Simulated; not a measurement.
# Rh4B4, r2SCAN: a self-consistent calculation at fixed positions

Program: an electronic-structure code (development build), plane waves with its own PAW datasets. The cell is disordered. It was generated, and needn't be a real material.

## Input

Lengths are in Å, energies in eV and positions fractional. Keys for the starting density, mixing and convergence are left out.

```yaml
crystal:
  lattice:
    - [4.145086, -0.801587, -0.08904]
    - [-0.298708, 4.472046, 0.56083]
    - [-0.369149, 0.194923, 4.108831]
  atoms:
    - { symbol: Rh, position: [0.469072, 0.273413, 0.36452] }
    - { symbol: Rh, position: [0.756471, 0.894374, 0.243067] }
    - { symbol: Rh, position: [0.653617, 0.606981, 0.784744] }
    - { symbol: Rh, position: [0.003205, 0.145237, 0.732214] }
    - { symbol: B, position: [0.440962, 0.975637, 0.81263] }
    - { symbol: B, position: [0.17945, 0.609037, 0.867402] }
    - { symbol: B, position: [0.917723, 0.36877, 0.145379] }
    - { symbol: B, position: [0.038434, 0.586269, 0.461065] }
kpoints:
  mp_grid: { grid: [5, 4, 5], shift: [0.0, 0.5, 0.0] }
magnetization:
  spin_polarized: false
scf:
  occupations: { method: fermi_dirac }
  lower_state_search: "off"
hamiltonian:
  pseudopotentials: { kind: paw }
  xc: r2scan
basis:
  ecutwfc: 500
```

## Result

- Free energy: -26283.9398 eV per cell, -3285.4925 eV per atom (its zero depends on the PAW datasets)
- Energy extrapolated to zero smearing: -26283.8751 eV per cell
- Valence electrons: 80
- k-points at the start of the run: 50
- Spin: not polarised

Electrons near each atom are the smooth valence density's integral over a sphere (radii in Å: Rh 1.40, B 1.15). The spheres may overlap, only waves up to 11 Å⁻¹ are summed, and the values aren't ionic charges.

| Atom | Electrons |
|---|---|
| Rh 1 | 16.89 |
| Rh 2 | 17.24 |
| Rh 3 | 17.33 |
| Rh 4 | 17.12 |
| B 5 | 3.31 |
| B 6 | 3.53 |
| B 7 | 3.62 |
| B 8 | 3.33 |

Long-wave Fourier components of the smooth valence density, as its integral over the cell times exp(-iG·r), in electrons:

| h k l | d, Å | Re | Im |
|---|---|---|---|
| 0 1 0 | 4.316 | 3.66 | -6.11 |
| 1 0 0 | 4.071 | -4.05 | 19.0 |
| 0 0 1 | 4.053 | -5.29 | 4.02 |
| 1 -1 0 | 3.396 | 24.0 | 3.95 |
| 0 1 1 | 3.208 | -1.89 | 1.74 |
| 1 0 -1 | 2.989 | 1.15 | -6.64 |
| 1 -1 -1 | 2.876 | 3.11 | 0.08 |
| 1 0 1 | 2.769 | 6.03 | 12.8 |
| 0 1 -1 | 2.753 | 0.05 | 15.5 |
| 1 1 0 | 2.660 | -2.74 | 0.32 |
| 1 -1 1 | 2.396 | -4.80 | 10.1 |
| 1 1 1 | 2.270 | 25.7 | 2.25 |
| 1 1 -1 | 2.180 | -24.9 | -14.7 |
| 0 2 0 | 2.158 | -4.51 | -5.39 |

This state isn't known to be the ground state.
